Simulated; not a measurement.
# Mn2Cr4O8, PBE: a self-consistent calculation at fixed positions

Program: an electronic-structure code (development build), plane waves with its own PAW datasets. The cell is strained, with displaced atoms. It was generated, and needn't be a real material.

## Input

Lengths are in Å, energies in eV and positions fractional. Keys for the starting density, mixing and convergence are left out.

```yaml
crystal:
  lattice:
    - [0.00057, 4.192947, 4.115815]
    - [4.178819, 0.016166, 4.100219]
    - [4.147762, 4.146293, 0.047224]
  atoms:
    - { symbol: Mn, position: [0.997118, 0.006507, 0.994308] }
    - { symbol: Mn, position: [0.244074, 0.237707, 0.245502] }
    - { symbol: Cr, position: [0.610269, 0.637872, 0.626244] }
    - { symbol: Cr, position: [0.123118, 0.623285, 0.624872] }
    - { symbol: Cr, position: [0.621211, 0.62719, 0.130603] }
    - { symbol: Cr, position: [0.625865, 0.116596, 0.632641] }
    - { symbol: O, position: [0.390534, 0.391729, 0.384868] }
    - { symbol: O, position: [0.412702, 0.8637, 0.860499] }
    - { symbol: O, position: [0.393015, 0.396352, 0.833739] }
    - { symbol: O, position: [0.860668, 0.427049, 0.861671] }
    - { symbol: O, position: [0.836738, 0.385148, 0.387916] }
    - { symbol: O, position: [0.86233, 0.856989, 0.863458] }
    - { symbol: O, position: [0.397227, 0.834231, 0.387184] }
    - { symbol: O, position: [0.860417, 0.865313, 0.415609] }
kpoints:
  mp_grid: { grid: [4, 4, 4], shift: [0.5, 0.5, 0.5] }
magnetization:
  spin_polarized: false
scf:
  occupations: { method: fermi_dirac }
  lower_state_search: "off"
hamiltonian:
  pseudopotentials: { kind: paw }
  xc: pbe
basis:
  ecutwfc: 420
```

## Result

- Free energy: -25845.4818 eV per cell, -1846.1058 eV per atom (its zero depends on the PAW datasets)
- Energy extrapolated to zero smearing: -25845.0759 eV per cell
- Valence electrons: 134
- k-points at the start of the run: 32
- Spin: not polarised

Electrons near each atom are the smooth valence density's integral over a sphere (radii in Å: Mn 1.40, Cr 1.40, O 0.95). The spheres may overlap, only waves up to 11 Å⁻¹ are summed, and the values aren't ionic charges.

| Atom | Electrons |
|---|---|
| Mn 1 | 14.68 |
| Mn 2 | 14.77 |
| Cr 3 | 14.53 |
| Cr 4 | 14.41 |
| Cr 5 | 14.55 |
| Cr 6 | 14.40 |
| O 7 | 5.73 |
| O 8 | 5.77 |
| O 9 | 5.77 |
| O 10 | 5.76 |
| O 11 | 5.74 |
| O 12 | 5.77 |
| O 13 | 5.79 |
| O 14 | 5.75 |

Long-wave Fourier components of the smooth valence density, as the integral over the cell of the density times exp(-iG·r), in electrons:

| h k l | d, Å | Re | Im |
|---|---|---|---|
| 1 1 1 | 4.801 | -9.46 | -7.45 |
| 1 0 0 | 4.799 | -8.14 | 7.30 |
| 0 1 0 | 4.775 | -5.82 | 8.71 |
| 0 0 1 | 4.727 | -6.93 | 8.02 |
| 0 1 1 | 4.163 | -1.15 | -1.21 |
| 1 0 1 | 4.161 | 0.57 | -0.17 |
| 1 1 0 | 4.084 | -0.48 | -1.74 |
| 1 -1 0 | 2.954 | 21.5 | 2.72 |
| 2 1 1 | 2.937 | 21.2 | -0.39 |
| 1 1 2 | 2.932 | 21.1 | 2.59 |
| 1 2 1 | 2.927 | 21.4 | 2.23 |
| 1 0 -1 | 2.904 | 21.3 | 0.34 |
| 0 1 -1 | 2.893 | 21.4 | -1.36 |
| 2 0 1 | 2.519 | 17.8 | 21.1 |

This state isn't known to be the ground state. Spin polarisation was switched off, and a magnetic state may lie much lower.
